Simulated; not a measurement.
# S4Na2Mo2, a composed functional: a self-consistent calculation at fixed positions

Program: an electronic-structure code (development build), plane waves with its own PAW datasets. The cell is a known structure type with other elements put in, at an estimated volume. It was generated, and needn't be a real material.

## Input

Lengths are in Å, energies in eV and positions fractional. Keys for the starting density, mixing and convergence are left out.

```yaml
crystal:
  lattice:
    - [0.0, 0.0, 5.420784]
    - [6.274055, 0.0, 0.0]
    - [3.137028, 5.435841, -2.710392]
  atoms:
    - { symbol: S, position: [0.865, 0.085, 0.23] }
    - { symbol: S, position: [0.635, 0.915, 0.77] }
    - { symbol: S, position: [0.135, 0.315, 0.77] }
    - { symbol: S, position: [0.365, 0.685, 0.23] }
    - { symbol: Na, position: [0.28, 0.72, 0.56] }
    - { symbol: Na, position: [0.72, 0.28, 0.44] }
    - { symbol: Mo, position: [0.0, 0.0, 0.0] }
    - { symbol: Mo, position: [0.5, 0.0, 0.0] }
kpoints:
  mp_grid: { grid: [3, 2, 2], shift: [0, 0, 0] }
magnetization:
  spin_polarized: false
scf:
  occupations: { method: fermi_dirac }
hamiltonian:
  pseudopotentials: { kind: paw }
  xc:
    exchange: hjs_pbesol
    correlation: pbesol
    exx: { coeff: 0.281, omega: 0.241 }
basis:
  ecutwfc: 420
```

## Result

The hybrid ran on the mesh above. Its free energy and density were then corrected to a 4×4×4 mesh, by adding the change that a PBEsol run showed between the two meshes.

- Free energy: -16364.0717 eV per cell, -2045.5090 eV per atom (its zero depends on the PAW datasets)
- Valence electrons: 70
- k-points at the start of the run: 6
- Spin: not polarised

Electrons near each atom are the smooth valence density's integral over a sphere (radii in Å: S 1.32, Na 1.40, Mo 1.40). The spheres may overlap, only waves up to 11 Å⁻¹ are summed, and the values aren't ionic charges.

| Atom | Electrons |
|---|---|
| S 1 | 5.68 |
| S 2 | 5.68 |
| S 3 | 5.68 |
| S 4 | 5.68 |
| Na 5 | 8.46 |
| Na 6 | 8.46 |
| Mo 7 | 13.35 |
| Mo 8 | 13.31 |

Long-wave Fourier components of the smooth valence density, as its integral over the cell times exp(-iG·r), in electrons:

| h k l | d, Å | Re | Im |
|---|---|---|---|
| 0 0 1 | 5.436 | 10.5 | 0.00 |
| 0 1 1 | 5.434 | 24.3 | 0.00 |
| 0 1 0 | 5.434 | 24.3 | 0.00 |
| 1 0 0 | 4.851 | -2.83 | 0.00 |
| 1 0 -1 | 4.851 | -2.83 | 0.00 |
| 1 1 0 | 4.102 | 14.8 | 0.00 |
| 1 -1 -1 | 4.102 | 14.8 | 0.00 |
| 1 1 1 | 3.274 | -12.8 | -11.5 |
| 1 -1 -2 | 3.274 | -12.8 | -11.5 |
| 1 1 -1 | 3.274 | -12.8 | 11.5 |
| 1 -1 0 | 3.274 | -12.8 | 11.5 |
| 0 1 2 | 3.138 | 21.2 | 0.00 |
| 0 1 -1 | 3.138 | 21.2 | 0.00 |
| 0 2 1 | 3.137 | 20.6 | 0.00 |

This state isn't known to be the ground state.
